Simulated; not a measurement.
# O12Cu4Ge4, PBE +U: a self-consistent calculation at fixed positions

Program: an electronic-structure code (development build), plane waves with its own PAW datasets. The cell matches entry 1520902 of the Crystallography Open Database, at 0.996 times its volume per atom.

## Input

Lengths are in Å, energies in eV and positions fractional. Keys for the starting density, mixing and convergence are left out.

```yaml
crystal:
  lattice:
    - [9.43172268, 0.0, 0.0]
    - [0.0, 7.88263768, 0.0]
    - [0.0, 0.0, 2.90972729]
  atoms:
    - { symbol: O, position: [0.1336, 0.0753, 0.5] }
    - { symbol: O, position: [0.6336, 0.0753, 0.5] }
    - { symbol: O, position: [0.3664, 0.9247, 0.5] }
    - { symbol: O, position: [0.8664, 0.9247, 0.5] }
    - { symbol: O, position: [0.1336, 0.4247, 0.5] }
    - { symbol: O, position: [0.6336, 0.4247, 0.5] }
    - { symbol: O, position: [0.3664, 0.5753, 0.5] }
    - { symbol: O, position: [0.8664, 0.5753, 0.5] }
    - { symbol: Cu, position: [0.25, 0.0, 0.0] }
    - { symbol: Cu, position: [0.75, 0.0, 0.0] }
    - { symbol: Cu, position: [0.25, 0.5, 0.0] }
    - { symbol: Cu, position: [0.75, 0.5, 0.0] }
    - { symbol: Ge, position: [0.02575, 0.25, 0.5] }
    - { symbol: Ge, position: [0.52575, 0.25, 0.5] }
    - { symbol: Ge, position: [0.47425, 0.75, 0.5] }
    - { symbol: Ge, position: [0.97425, 0.75, 0.5] }
    - { symbol: O, position: [0.42125, 0.25, 0.0] }
    - { symbol: O, position: [0.92125, 0.25, 0.0] }
    - { symbol: O, position: [0.07875, 0.75, 0.0] }
    - { symbol: O, position: [0.57875, 0.75, 0.0] }
kpoints:
  mp_grid: { grid: [2, 3, 6], shift: [0.5, 0.0, 0.5] }
magnetization:
  spin_polarized: true
scf:
  occupations: { method: fermi_dirac, width: 0.0137 }
hamiltonian:
  pseudopotentials: { kind: paw }
  xc: pbe
  hubbard:
    projectors: all-electron-ortho-atomic
    sites: [{ species: Cu, l: d, u_eff: 1.09 }]
basis:
  ecutwfc: 420
```

## Result

- Free energy: -50480.9020 eV per cell, -2524.0451 eV per atom (its zero depends on the PAW datasets)
- Energy extrapolated to zero smearing: -50480.9020 eV per cell
- Valence electrons: 204
- k-points at the start of the run: 18 (the crystal's symmetry wasn't imposed)
- Spin: collinear

Electrons near each atom are the smooth valence density's integral over a sphere (radii in Å: O 0.95, Cu 1.40, Ge 1.40). The spheres may overlap, only waves up to 11 Å⁻¹ are summed, and the values aren't ionic charges. The spin moments are the program's own, from other spheres that don't overlap.

| Atom | Electrons | Spin moment, μB |
|---|---|---|
| O 1 | 5.83 | 0.13 |
| O 2 | 5.83 | 0.13 |
| O 3 | 5.83 | 0.13 |
| O 4 | 5.83 | 0.13 |
| O 5 | 5.83 | -0.13 |
| O 6 | 5.83 | -0.13 |
| O 7 | 5.83 | -0.13 |
| O 8 | 5.83 | -0.13 |
| Cu 9 | 19.20 | 0.65 |
| Cu 10 | 19.20 | 0.65 |
| Cu 11 | 19.20 | -0.65 |
| Cu 12 | 19.20 | -0.65 |
| Ge 13 | 15.28 | 0.00 |
| Ge 14 | 15.28 | 0.00 |
| Ge 15 | 15.28 | 0.00 |
| Ge 16 | 15.28 | 0.00 |
| O 17 | 5.83 | 0.00 |
| O 18 | 5.83 | 0.00 |
| O 19 | 5.83 | 0.00 |
| O 20 | 5.83 | 0.00 |

Long-wave Fourier components of the smooth valence density, as its integral over the cell times exp(-iG·r), in electrons:

| h k l | d, Å | Re | Im |
|---|---|---|---|
| 2 0 0 | 4.716 | -16.1 | 0.00 |
| 2 1 0 | 4.047 | -15.4 | 0.00 |
| 2 -1 0 | 4.047 | 15.4 | 0.00 |
| 0 2 0 | 3.941 | 24.4 | 0.00 |
| 2 2 0 | 3.024 | -106 | 0.00 |
| 2 -2 0 | 3.024 | -106 | 0.00 |
| 0 0 1 | 2.910 | 2.14 | 0.00 |
| 2 0 1 | 2.476 | -72.9 | 0.00 |
| 2 0 -1 | 2.476 | -72.9 | 0.00 |
| 2 1 1 | 2.362 | 36.8 | 0.00 |
| 2 1 -1 | 2.362 | 36.8 | 0.00 |
| 2 -1 1 | 2.362 | -36.8 | 0.00 |
| 2 -1 -1 | 2.362 | -36.8 | 0.00 |
| 4 0 0 | 2.358 | 42.7 | 0.00 |

This state isn't known to be the ground state.
